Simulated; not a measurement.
# Eu2Ge2Cd2Se8, PBE: a self-consistent calculation at fixed positions

Program: an electronic-structure code (development build), plane waves with its own PAW datasets. The cell is a known structure type with other elements put in, then strained and with its atoms displaced. It was generated, and needn't be a real material.

## Input

Lengths are in Å, energies in eV and positions fractional. Keys for the starting density, mixing and convergence are left out.

```yaml
crystal:
  lattice:
    - [-10.447718, -0.049269, 0.120672]
    - [-0.062214, -5.03486, 3.288915]
    - [-0.013379, 5.05716, 3.3242]
  atoms:
    - { symbol: Eu, position: [0.000858, 0.989897, 0.005592] }
    - { symbol: Eu, position: [0.498445, 0.982365, 0.008713] }
    - { symbol: Ge, position: [0.750844, 0.758311, 0.323137] }
    - { symbol: Ge, position: [0.26169, 0.270694, 0.712039] }
    - { symbol: Cd, position: [0.74653, 0.392452, 0.716403] }
    - { symbol: Cd, position: [0.239371, 0.693454, 0.3783] }
    - { symbol: Se, position: [0.934949, 0.504723, 0.058425] }
    - { symbol: Se, position: [0.072041, 0.043012, 0.53067] }
    - { symbol: Se, position: [0.588858, 0.526914, 0.067422] }
    - { symbol: Se, position: [0.421412, 0.072193, 0.514644] }
    - { symbol: Se, position: [0.749456, 0.116006, 0.273393] }
    - { symbol: Se, position: [0.249842, 0.300332, 0.089408] }
    - { symbol: Se, position: [0.750528, 0.817139, 0.691532] }
    - { symbol: Se, position: [0.257987, 0.682099, 0.79385] }
kpoints:
  mp_grid: { grid: [2, 3, 3], shift: [0.5, 0.5, 0.0] }
magnetization:
  spin_polarized: false
scf:
  occupations: { method: fermi_dirac }
  lower_state_search: "off"
hamiltonian:
  pseudopotentials: { kind: paw }
  xc: pbe
basis:
  ecutwfc: 420
```

## Result

- Free energy: -86380.3084 eV per cell, -6170.0220 eV per atom (its zero depends on the PAW datasets)
- Energy extrapolated to zero smearing: -86379.3787 eV per cell
- Valence electrons: 230
- k-points at the start of the run: 9
- Spin: not polarised

Electrons near each atom are the smooth valence density's integral over a sphere (radii in Å: Eu 1.40, Ge 1.40, Cd 1.40, Se 1.40). The spheres may overlap, only waves up to 11 Å⁻¹ are summed, and the values aren't ionic charges.

| Atom | Electrons |
|---|---|
| Eu 1 | 14.73 |
| Eu 2 | 14.75 |
| Ge 3 | 13.44 |
| Ge 4 | 13.61 |
| Cd 5 | 18.84 |
| Cd 6 | 18.95 |
| Se 7 | 15.03 |
| Se 8 | 15.11 |
| Se 9 | 15.15 |
| Se 10 | 15.33 |
| Se 11 | 15.23 |
| Se 12 | 15.37 |
| Se 13 | 15.34 |
| Se 14 | 15.18 |

Long-wave Fourier components of the smooth valence density, as the integral over the cell of the density times exp(-iG·r), in electrons:

| h k l | d, Å | Re | Im |
|---|---|---|---|
| 1 0 0 | 10.445 | 0.58 | 0.09 |
| 0 0 1 | 5.548 | 9.99 | 3.04 |
| 0 1 0 | 5.513 | 11.2 | 3.68 |
| 2 0 0 | 5.223 | -54.7 | -1.33 |
| 0 1 -1 | 5.046 | -31.9 | -2.11 |
| 1 0 1 | 4.929 | 7.45 | 6.98 |
| 1 1 0 | 4.925 | -6.53 | -2.46 |
| 1 0 -1 | 4.872 | -6.74 | 8.63 |
| 1 -1 0 | 4.827 | 6.96 | -5.27 |
| 1 1 -1 | 4.561 | -22.4 | -5.21 |
| 1 -1 1 | 4.526 | 19.3 | 9.74 |
| 2 1 0 | 3.839 | 40.7 | -6.89 |
| 2 0 1 | 3.830 | 31.6 | -15.0 |
| 2 0 -1 | 3.777 | 39.3 | 13.1 |

This state isn't known to be the ground state. Spin polarisation was switched off, and a magnetic state may lie much lower.
